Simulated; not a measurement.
# Cl8PdGa2, PBE with spin-orbit coupling: a self-consistent calculation at fixed positions

Program: an electronic-structure code (development build), plane waves with its own PAW datasets. The cell is a known structure type with other elements put in, then strained and with its atoms displaced. It was generated, and needn't be a real material.

## Input

Lengths are in Å, energies in eV and positions fractional. Keys for the starting density, mixing and convergence are left out.

```yaml
crystal:
  lattice:
    - [6.164065, 3.978804, -0.012181]
    - [6.122573, -3.91371, -0.001439]
    - [0.553038, 0.012457, -6.978066]
  atoms:
    - { symbol: Cl, position: [0.32203, 0.897123, 0.85648] }
    - { symbol: Cl, position: [0.093942, 0.687699, 0.156738] }
    - { symbol: Cl, position: [0.671071, 0.090205, 0.155573] }
    - { symbol: Cl, position: [0.899477, 0.3104, 0.850061] }
    - { symbol: Cl, position: [0.38631, 0.40042, 0.726006] }
    - { symbol: Cl, position: [0.630749, 0.61033, 0.291893] }
    - { symbol: Pd, position: [0.994104, 0.996318, 0.997353] }
    - { symbol: Cl, position: [0.177647, 0.159931, 0.348828] }
    - { symbol: Cl, position: [0.827692, 0.831847, 0.630546] }
    - { symbol: Ga, position: [0.214371, 0.219055, 0.671531] }
    - { symbol: Ga, position: [0.773588, 0.79489, 0.322791] }
kpoints:
  mp_grid: { grid: [3, 3, 3], shift: [0.5, 0.5, 0.5] }
magnetization:
  noncollinear: true
  spin_orbit: true
scf:
  occupations: { method: fermi_dirac }
hamiltonian:
  pseudopotentials: { kind: paw_fr }
  xc: pbe
basis:
  ecutwfc: 420
```

## Result

- Free energy: -23186.9569 eV per cell, -2107.9052 eV per atom (its zero depends on the PAW datasets)
- Energy extrapolated to zero smearing: -23186.9561 eV per cell
- Valence electrons: 100
- k-points at the start of the run: 14
- Spin: spinor wavefunctions, with every site's spin moment under 0.01 μB

Electrons near each atom are the smooth valence density's integral over a sphere (radii in Å: Cl 1.28, Pd 1.40, Ga 1.40). The spheres may overlap, only waves up to 11 Å⁻¹ are summed, and the values aren't ionic charges.

| Atom | Electrons |
|---|---|
| Cl 1 | 6.17 |
| Cl 2 | 6.23 |
| Cl 3 | 6.22 |
| Cl 4 | 6.22 |
| Cl 5 | 6.15 |
| Cl 6 | 6.29 |
| Pd 7 | 17.32 |
| Cl 8 | 6.12 |
| Cl 9 | 6.18 |
| Ga 10 | 11.87 |
| Ga 11 | 12.38 |

Long-wave Fourier components of the smooth valence density, as its integral over the cell times exp(-iG·r), in electrons:

| h k l | d, Å | Re | Im |
|---|---|---|---|
| 0 0 1 | 6.977 | 9.37 | -0.72 |
| 1 0 0 | 6.665 | 21.7 | 1.23 |
| 0 1 0 | 6.603 | 23.7 | 1.04 |
| 1 1 0 | 6.123 | -5.41 | 1.07 |
| 1 0 1 | 4.934 | 35.2 | 0.11 |
| 0 1 1 | 4.897 | 35.0 | -1.65 |
| 1 1 1 | 4.797 | 36.5 | 2.91 |
| 1 0 -1 | 4.713 | -7.66 | -0.70 |
| 0 1 -1 | 4.701 | -7.45 | 1.59 |
| 1 1 -1 | 4.430 | 21.1 | -1.35 |
| 1 -1 0 | 3.946 | 36.6 | 1.28 |
| 2 1 0 | 3.641 | -3.32 | -0.17 |
| 1 2 0 | 3.611 | -5.92 | 1.14 |
| 0 0 2 | 3.489 | -13.0 | 0.99 |

This state isn't known to be the ground state.
